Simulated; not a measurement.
# Tl2Y, HSE06: a self-consistent calculation at fixed positions

Program: an electronic-structure code (development build), plane waves with its own PAW datasets. The cell is a known structure type with other elements put in, then strained and with its atoms displaced. It was generated, and needn't be a real material.

## Input

Lengths are in Å, energies in eV and positions fractional. Keys for the starting density, mixing and convergence are left out.

```yaml
crystal:
  lattice:
    - [5.048126, -0.009297, 0.004199]
    - [-2.532115, 4.379115, 0.001297]
    - [0.00309, 0.002887, 3.702755]
  atoms:
    - { symbol: Tl, position: [0.339297, 0.660782, 0.452994] }
    - { symbol: Tl, position: [0.658949, 0.322071, 0.542181] }
    - { symbol: "Y", position: [0.0094, 0.012131, 0.989317] }
kpoints:
  mp_grid: { grid: [3, 3, 3], shift: [0, 0, 0] }
magnetization:
  spin_polarized: false
scf:
  occupations: { method: fermi_dirac }
hamiltonian:
  pseudopotentials: { kind: paw }
  xc: hse06
basis:
  ecutwfc: 420
```

## Result

The hybrid ran on the mesh above. Its free energy and density were then corrected to a 4×4×5 mesh, by adding the change that a PBE run showed between the two meshes.

- Free energy: -26747.1155 eV per cell, -8915.7052 eV per atom (its zero depends on the PAW datasets)
- Valence electrons: 37
- k-points at the start of the run: 14
- Spin: not polarised

Electrons near each atom are the smooth valence density's integral over a sphere (radii in Å: Tl 1.40, Y 1.40). The spheres may overlap, only waves up to 11 Å⁻¹ are summed, and the values aren't ionic charges.

| Atom | Electrons |
|---|---|
| Tl 1 | 11.40 |
| Tl 2 | 11.40 |
| Y 3 | 8.73 |

Long-wave Fourier components of the smooth valence density, as its integral over the cell times exp(-iG·r), in electrons:

| h k l | d, Å | Re | Im |
|---|---|---|---|
| 1 -1 0 | 4.379 | -1.71 | 0.57 |
| 0 1 0 | 4.374 | -1.89 | -1.06 |
| 1 0 0 | 4.365 | -2.85 | -0.49 |
| 0 0 1 | 3.703 | -9.86 | 0.18 |
| 1 -1 1 | 2.829 | 13.8 | 0.10 |
| 0 1 1 | 2.828 | 13.9 | 0.59 |
| 1 0 1 | 2.827 | 8.34 | 0.11 |
| 1 -1 -1 | 2.827 | 7.47 | -0.41 |
| 0 1 -1 | 2.824 | 7.53 | -0.57 |
| 1 0 -1 | 2.821 | 14.3 | -0.69 |
| 1 -2 0 | 2.529 | 15.3 | -0.74 |
| 2 -1 0 | 2.524 | 15.3 | -0.65 |
| 1 1 0 | 2.521 | 15.2 | 0.09 |
| 2 -2 0 | 2.190 | -1.38 | 0.58 |

This state isn't known to be the ground state.
